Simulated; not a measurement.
# Bi2Ba2S8B2, a composed functional: a self-consistent calculation at fixed positions

Program: an electronic-structure code (development build), plane waves with its own PAW datasets. The cell is strained, with displaced atoms. It was generated, and needn't be a real material.

## Input

Lengths are in Å, energies in eV and positions fractional. Keys for the starting density, mixing and convergence are left out.

```yaml
crystal:
  lattice:
    - [0.065763, 6.310535, -0.075487]
    - [7.445538, -3.076356, 0.102082]
    - [1.453661, 0.105504, -7.689659]
  atoms:
    - { symbol: Bi, position: [0.451626, 0.908014, 0.256252] }
    - { symbol: Bi, position: [0.544683, 0.089094, 0.735962] }
    - { symbol: Ba, position: [0.816835, 0.641828, 0.690581] }
    - { symbol: Ba, position: [0.185111, 0.370212, 0.314923] }
    - { symbol: S, position: [0.343352, 0.674929, 0.555197] }
    - { symbol: S, position: [0.657711, 0.314615, 0.451473] }
    - { symbol: S, position: [0.964488, 0.93478, 0.327291] }
    - { symbol: S, position: [0.034276, 0.061693, 0.685457] }
    - { symbol: S, position: [0.612755, 0.71647, 0.074248] }
    - { symbol: S, position: [0.883089, 0.275183, 0.926937] }
    - { symbol: S, position: [0.403398, 0.291517, 0.928488] }
    - { symbol: S, position: [0.11681, 0.721613, 0.068257] }
    - { symbol: B, position: [0.899479, 0.792491, 0.150409] }
    - { symbol: B, position: [0.098772, 0.209008, 0.843675] }
kpoints:
  mp_grid: { grid: [3, 3, 3], shift: [0.0, 0.5, 0.0] }
magnetization:
  spin_polarized: false
scf:
  occupations: { method: gaussian, width: 0.0378 }
  lower_state_search: "off"
hamiltonian:
  pseudopotentials: { kind: paw }
  xc: { exchange: r2scan, correlation: pbesol }
basis:
  ecutwfc: 500
```

## Result

- Free energy: -44399.7699 eV per cell, -3171.4121 eV per atom (its zero depends on the PAW datasets)
- Energy extrapolated to zero smearing: -44399.7699 eV per cell
- Valence electrons: 104
- k-points at the start of the run: 14
- Spin: not polarised

Electrons near each atom are the smooth valence density's integral over a sphere (radii in Å: Bi 1.40, Ba 1.40, S 1.32, B 1.15). The spheres may overlap, only waves up to 11 Å⁻¹ are summed, and the values aren't ionic charges.

| Atom | Electrons |
|---|---|
| Bi 1 | 12.57 |
| Bi 2 | 12.60 |
| Ba 3 | 7.31 |
| Ba 4 | 7.30 |
| S 5 | 5.27 |
| S 6 | 5.30 |
| S 7 | 5.46 |
| S 8 | 5.55 |
| S 9 | 5.52 |
| S 10 | 5.56 |
| S 11 | 5.41 |
| S 12 | 5.53 |
| B 13 | 3.18 |
| B 14 | 3.20 |

Long-wave Fourier components of the smooth valence density, as the integral over the cell of the density times exp(-iG·r), in electrons:

| h k l | d, Å | Re | Im |
|---|---|---|---|
| 0 0 1 | 7.700 | -0.58 | 0.60 |
| 0 1 0 | 7.359 | 13.9 | 0.57 |
| 0 1 1 | 5.864 | 15.3 | 0.76 |
| 1 0 0 | 5.833 | -10.1 | 0.17 |
| 1 -1 0 | 5.764 | -9.26 | 0.15 |
| 0 1 -1 | 4.904 | -15.4 | 0.11 |
| 1 0 1 | 4.870 | -8.86 | 0.36 |
| 1 -1 -1 | 4.723 | -8.45 | -0.66 |
| 1 -1 1 | 4.513 | 11.6 | 0.08 |
| 1 0 -1 | 4.456 | 12.1 | 0.05 |
| 1 1 0 | 3.904 | -8.86 | 0.74 |
| 0 0 2 | 3.850 | -17.0 | -0.52 |
| 1 -2 0 | 3.843 | -10.4 | -1.15 |
| 1 1 1 | 3.723 | -10.3 | -0.42 |

This state isn't known to be the ground state.
